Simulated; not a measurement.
# Ir3RuCe2Sn4, r2SCAN: a self-consistent calculation at fixed positions

Program: an electronic-structure code (development build), plane waves with its own PAW datasets. The cell is a crystal's, with a point defect. It was generated, and needn't be a real material.

## Input

Lengths are in Å, energies in eV and positions fractional. Keys for the starting density, mixing and convergence are left out.

```yaml
crystal:
  lattice:
    - [4.718318, 0.103838, -0.046328]
    - [0.103838, 4.624708, 0.023042]
    - [-0.103426, 0.051441, 10.277973]
  atoms:
    - { symbol: Ir, position: [0.008404, 0.527386, 0.62492] }
    - { symbol: Ru, position: [0.512872, 0.994502, 0.350849] }
    - { symbol: Ce, position: [0.996862, 0.508465, 0.239113] }
    - { symbol: Ce, position: [0.476263, 0.993032, 0.739237] }
    - { symbol: Sn, position: [0.027939, 0.006604, 0.488595] }
    - { symbol: Sn, position: [0.490716, 0.523401, 0.507264] }
    - { symbol: Ir, position: [0.995382, 0.99355, 0.993312] }
    - { symbol: Ir, position: [0.53289, 0.502257, 0.000576] }
    - { symbol: Sn, position: [0.986152, 0.47474, 0.897908] }
    - { symbol: Sn, position: [0.507018, 0.018128, 0.107845] }
kpoints:
  mp_grid: { grid: [4, 4, 2], shift: [0.0, 0.5, 0.0] }
magnetization:
  spin_polarized: false
scf:
  occupations: { method: fermi_dirac }
  lower_state_search: standard
hamiltonian:
  pseudopotentials: { kind: paw }
  xc: r2scan
basis:
  ecutwfc: 500
```

## Result

- Free energy: -79073.9422 eV per cell, -7907.3942 eV per atom (its zero depends on the PAW datasets)
- Energy extrapolated to zero smearing: -79073.6650 eV per cell
- Valence electrons: 147
- k-points at the start of the run: 16
- Spin: not polarised

Electrons near each atom are the smooth valence density's integral over a sphere (radii in Å: Ir 1.40, Ru 1.40, Ce 1.40, Sn 1.40). The spheres may overlap, only waves up to 11 Å⁻¹ are summed, and the values aren't ionic charges.

| Atom | Electrons |
|---|---|
| Ir 1 | 16.04 |
| Ru 2 | 15.18 |
| Ce 3 | 9.17 |
| Ce 4 | 9.17 |
| Sn 5 | 12.41 |
| Sn 6 | 12.43 |
| Ir 7 | 16.15 |
| Ir 8 | 16.18 |
| Sn 9 | 12.72 |
| Sn 10 | 12.69 |

Long-wave Fourier components of the smooth valence density, as its integral over the cell times exp(-iG·r), in electrons:

| h k l | d, Å | Re | Im |
|---|---|---|---|
| 0 0 1 | 10.276 | 6.35 | -0.97 |
| 0 0 2 | 5.138 | 35.8 | -2.13 |
| 1 0 0 | 4.714 | 0.86 | 1.41 |
| 0 1 0 | 4.621 | -0.27 | 2.46 |
| 1 0 -1 | 4.318 | -2.45 | -10.7 |
| 1 0 1 | 4.252 | 1.88 | 23.8 |
| 0 1 1 | 4.231 | -0.58 | -22.6 |
| 0 1 -1 | 4.198 | 1.51 | 13.7 |
| 1 0 -2 | 3.509 | 5.66 | 2.34 |
| 0 1 2 | 3.454 | -1.73 | 7.52 |
| 1 0 2 | 3.439 | 2.11 | 0.40 |
| 0 0 3 | 3.425 | 15.7 | 5.51 |
| 0 1 -2 | 3.418 | -6.05 | -6.95 |
| 1 1 0 | 3.376 | -10.1 | -3.10 |

This state isn't known to be the ground state.
